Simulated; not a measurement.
# Bi2Cd2I2Se4, PBE: a self-consistent calculation at fixed positions

Program: an electronic-structure code (development build), plane waves with its own PAW datasets. The cell is strained, with displaced atoms. It was generated, and needn't be a real material.

## Input

Lengths are in Å, energies in eV and positions fractional. Keys for the starting density, mixing and convergence are left out.

```yaml
crystal:
  lattice:
    - [-0.033151, 4.058139, -0.011904]
    - [6.553395, -2.083079, -0.040415]
    - [0.219035, 0.027704, -9.849306]
  atoms:
    - { symbol: Bi, position: [0.292966, 0.581842, 0.313211] }
    - { symbol: Bi, position: [0.730716, 0.432052, 0.690061] }
    - { symbol: Cd, position: [0.989832, 0.992873, 0.49639] }
    - { symbol: Cd, position: [0.985678, 0.001944, 0.994622] }
    - { symbol: I, position: [0.350947, 0.713539, 0.924043] }
    - { symbol: I, position: [0.628739, 0.27689, 0.077273] }
    - { symbol: Se, position: [0.918194, 0.837729, 0.260828] }
    - { symbol: Se, position: [0.095488, 0.172058, 0.746584] }
    - { symbol: Se, position: [0.378439, 0.720741, 0.559022] }
    - { symbol: Se, position: [0.652978, 0.295262, 0.443486] }
kpoints:
  mp_grid: { grid: [5, 3, 2], shift: [0.0, 0.0, 0.0] }
magnetization:
  spin_polarized: false
scf:
  occupations: { method: methfessel_paxton, width: 0.1598 }
  lower_state_search: "off"
hamiltonian:
  pseudopotentials: { kind: paw }
  xc: pbe
basis:
  ecutwfc: 420
```

## Result

- Free energy: -78207.3900 eV per cell, -7820.7390 eV per atom (its zero depends on the PAW datasets)
- Energy extrapolated to zero smearing: -78207.3900 eV per cell
- Valence electrons: 168
- k-points at the start of the run: 16
- Spin: not polarised

Electrons near each atom are the smooth valence density's integral over a sphere (radii in Å: Bi 1.40, Cd 1.40, I 1.40, Se 1.40). The spheres may overlap, only waves up to 11 Å⁻¹ are summed, and the values aren't ionic charges.

| Atom | Electrons |
|---|---|
| Bi 1 | 12.82 |
| Bi 2 | 12.81 |
| Cd 3 | 18.74 |
| Cd 4 | 18.75 |
| I 5 | 15.15 |
| I 6 | 15.15 |
| Se 7 | 15.17 |
| Se 8 | 15.13 |
| Se 9 | 15.12 |
| Se 10 | 15.08 |

Long-wave Fourier components of the smooth valence density, as its integral over the cell times exp(-iG·r), in electrons:

| h k l | d, Å | Re | Im |
|---|---|---|---|
| 0 0 1 | 9.847 | -12.1 | 0.46 |
| 0 1 0 | 6.534 | 15.4 | 1.27 |
| 0 1 1 | 5.519 | 20.2 | -3.31 |
| 0 1 -1 | 5.372 | -3.22 | -1.33 |
| 0 0 2 | 4.924 | 26.5 | 3.06 |
| 0 1 2 | 3.989 | 12.3 | 1.68 |
| 1 -1 0 | 3.893 | 17.7 | 1.96 |
| 0 1 -2 | 3.878 | 35.5 | -0.48 |
| 1 0 0 | 3.857 | 16.4 | 2.35 |
| 1 -1 -1 | 3.624 | 11.6 | 0.50 |
| 1 -1 1 | 3.617 | -9.11 | 0.09 |
| 1 0 1 | 3.609 | 12.4 | -1.49 |
| 1 0 -1 | 3.574 | -8.87 | -2.87 |
| 0 0 3 | 3.283 | 10.8 | -0.01 |

This state isn't known to be the ground state.
